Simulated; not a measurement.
# Ga4O12La4, r2SCAN: a self-consistent calculation at fixed positions

Program: an electronic-structure code (development build), plane waves with its own PAW datasets. The cell is strained, with displaced atoms. It was generated, and needn't be a real material.

## Input

Lengths are in Å, energies in eV and positions fractional. Keys for the starting density, mixing and convergence are left out.

```yaml
crystal:
  lattice:
    - [2.675789, 1.520901, 4.633543]
    - [-5.253755, -3.310475, 4.66901]
    - [2.633358, -4.814361, 0.116199]
  atoms:
    - { symbol: Ga, position: [0.998497, 0.026053, 0.024223] }
    - { symbol: Ga, position: [0.501978, 0.502155, 0.492078] }
    - { symbol: Ga, position: [0.963393, 0.543839, 0.008299] }
    - { symbol: Ga, position: [0.494413, 0.969393, 0.500302] }
    - { symbol: O, position: [0.728739, 0.965829, 0.240967] }
    - { symbol: O, position: [0.260767, 0.46784, 0.794941] }
    - { symbol: O, position: [0.51502, 0.2481, 0.399572] }
    - { symbol: O, position: [0.016732, 0.779332, 0.002591] }
    - { symbol: O, position: [0.246029, 0.548289, 0.273071] }
    - { symbol: O, position: [0.706918, 0.008827, 0.768065] }
    - { symbol: O, position: [0.722994, 0.54695, 0.210488] }
    - { symbol: O, position: [0.207999, 0.036306, 0.74505] }
    - { symbol: O, position: [0.979558, 0.23792, 0.062237] }
    - { symbol: O, position: [0.533475, 0.727985, 0.507231] }
    - { symbol: O, position: [0.289528, 0.980705, 0.221087] }
    - { symbol: O, position: [0.748306, 0.480676, 0.754205] }
    - { symbol: La, position: [0.520771, 0.273612, 0.975587] }
    - { symbol: La, position: [0.007158, 0.753621, 0.474684] }
    - { symbol: La, position: [0.442318, 0.773608, 0.999803] }
    - { symbol: La, position: [0.978913, 0.232007, 0.503566] }
kpoints:
  mp_grid: { grid: [3, 3, 4], shift: [0.0, 0.5, 0.5] }
magnetization:
  spin_polarized: false
scf:
  occupations: { method: fermi_dirac }
  lower_state_search: "off"
hamiltonian:
  pseudopotentials: { kind: paw }
  xc: r2scan
basis:
  ecutwfc: 500
```

## Result

- Free energy: -47064.8519 eV per cell, -2353.2426 eV per atom (its zero depends on the PAW datasets)
- Energy extrapolated to zero smearing: -47064.8519 eV per cell
- Valence electrons: 168
- k-points at the start of the run: 18
- Spin: not polarised

Electrons near each atom are the smooth valence density's integral over a sphere (radii in Å: Ga 1.40, O 0.95, La 1.40). The spheres may overlap, only waves up to 11 Å⁻¹ are summed, and the values aren't ionic charges.

| Atom | Electrons |
|---|---|
| Ga 1 | 13.87 |
| Ga 2 | 13.30 |
| Ga 3 | 13.25 |
| Ga 4 | 13.11 |
| O 5 | 5.79 |
| O 6 | 5.74 |
| O 7 | 5.72 |
| O 8 | 5.85 |
| O 9 | 5.80 |
| O 10 | 5.74 |
| O 11 | 5.87 |
| O 12 | 5.78 |
| O 13 | 5.87 |
| O 14 | 5.86 |
| O 15 | 5.84 |
| O 16 | 5.78 |
| La 17 | 8.32 |
| La 18 | 8.19 |
| La 19 | 8.33 |
| La 20 | 8.17 |

Long-wave Fourier components of the smooth valence density, as the integral over the cell of the density times exp(-iG·r), in electrons:

| h k l | d, Å | Re | Im |
|---|---|---|---|
| 0 1 0 | 7.741 | 2.44 | 5.51 |
| 1 0 0 | 5.553 | -3.33 | 3.31 |
| 0 0 1 | 5.478 | 4.78 | -7.98 |
| 1 1 0 | 4.642 | 5.63 | -4.35 |
| 0 1 1 | 4.608 | 6.00 | -2.70 |
| 1 -1 0 | 4.392 | 0.19 | -1.81 |
| 0 1 -1 | 4.347 | -3.65 | -0.36 |
| 1 0 1 | 3.909 | 36.2 | -0.05 |
| 1 0 -1 | 3.890 | 35.6 | 0.44 |
| 0 2 0 | 3.870 | 33.0 | -5.12 |
| 1 1 1 | 3.616 | 3.55 | 0.52 |
| 1 -1 -1 | 3.480 | -1.15 | -7.98 |
| 1 1 -1 | 3.472 | 0.58 | 3.02 |
| 1 -1 1 | 3.376 | -2.46 | -5.28 |

This state isn't known to be the ground state.
